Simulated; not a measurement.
# Cu2K2O4, r2SCAN with spin-orbit coupling: a self-consistent calculation at fixed positions

Program: an electronic-structure code (development build), plane waves with its own PAW datasets. The cell is a known structure type with other elements put in, at an estimated volume. It was generated, and needn't be a real material.

## Input

Lengths are in Å, energies in eV and positions fractional. Keys for the starting density, mixing and convergence are left out.

```yaml
crystal:
  lattice:
    - [0.0, 3.809304, 3.809304]
    - [3.809304, 0.0, 3.809304]
    - [3.809304, 3.809304, 0.0]
  atoms:
    - { symbol: Cu, position: [0.125, 0.125, 0.125], spin: 1, spin_axis: [0.70711, 0.70711, 0.0] }
    - { symbol: Cu, position: [0.875, 0.875, 0.875], spin: -1, spin_axis: [0.70711, 0.70711, 0.0] }
    - { symbol: K, position: [0.375, 0.375, 0.375] }
    - { symbol: K, position: [0.625, 0.625, 0.625] }
    - { symbol: O, position: [0.0, 0.0, 0.0] }
    - { symbol: O, position: [0.5, 0.0, 0.0] }
    - { symbol: O, position: [0.0, 0.0, 0.5] }
    - { symbol: O, position: [0.0, 0.5, 0.0] }
kpoints:
  mp_grid: { grid: [4, 4, 4], shift: [0.0, 0.0, 0.0] }
magnetization:
  noncollinear: true
  spin_orbit: true
scf:
  occupations: { method: gaussian, width: 0.0146 }
hamiltonian:
  pseudopotentials: { kind: paw_fr }
  xc: r2scan
basis:
  ecutwfc: 500
```

## Result

- Free energy: -18610.4048 eV per cell, -2326.3006 eV per atom (its zero depends on the PAW datasets)
- Energy extrapolated to zero smearing: -18610.4044 eV per cell
- Valence electrons: 80
- k-points at the start of the run: 26
- Spin: spinor wavefunctions, with every site's spin moment under 0.01 μB

Electrons near each atom are the smooth valence density's integral over a sphere (radii in Å: Cu 1.40, K 1.40, O 0.95). The spheres may overlap, only waves up to 11 Å⁻¹ are summed, and the values aren't ionic charges.

| Atom | Electrons |
|---|---|
| Cu 1 | 22.06 |
| Cu 2 | 22.06 |
| K 3 | 7.86 |
| K 4 | 7.86 |
| O 5 | 5.92 |
| O 6 | 5.92 |
| O 7 | 5.92 |
| O 8 | 5.92 |

Long-wave Fourier components of the smooth valence density, as the integral over the cell of the density times exp(-iG·r), in electrons:

| h k l | d, Å | Re | Im |
|---|---|---|---|
| 0 0 1 | 4.399 | 24.7 | 0.00 |
| 0 1 0 | 4.399 | 24.7 | 0.00 |
| 1 0 0 | 4.399 | 24.7 | 0.00 |
| 1 1 1 | 4.399 | -24.7 | 0.00 |
| 0 1 -1 | 2.694 | 36.2 | 0.00 |
| 1 0 -1 | 2.694 | 36.2 | 0.00 |
| 1 1 2 | 2.694 | -36.2 | 0.00 |
| 1 2 1 | 2.694 | -36.2 | 0.00 |
| 1 -1 0 | 2.694 | 36.2 | 0.00 |
| 2 1 1 | 2.694 | -36.2 | 0.00 |
| 0 1 2 | 2.297 | -5.08 | 0.00 |
| 0 2 1 | 2.297 | -5.08 | 0.00 |
| 1 0 2 | 2.297 | -5.08 | 0.00 |
| 1 1 -1 | 2.297 | 5.08 | 0.00 |

This state isn't known to be the ground state.
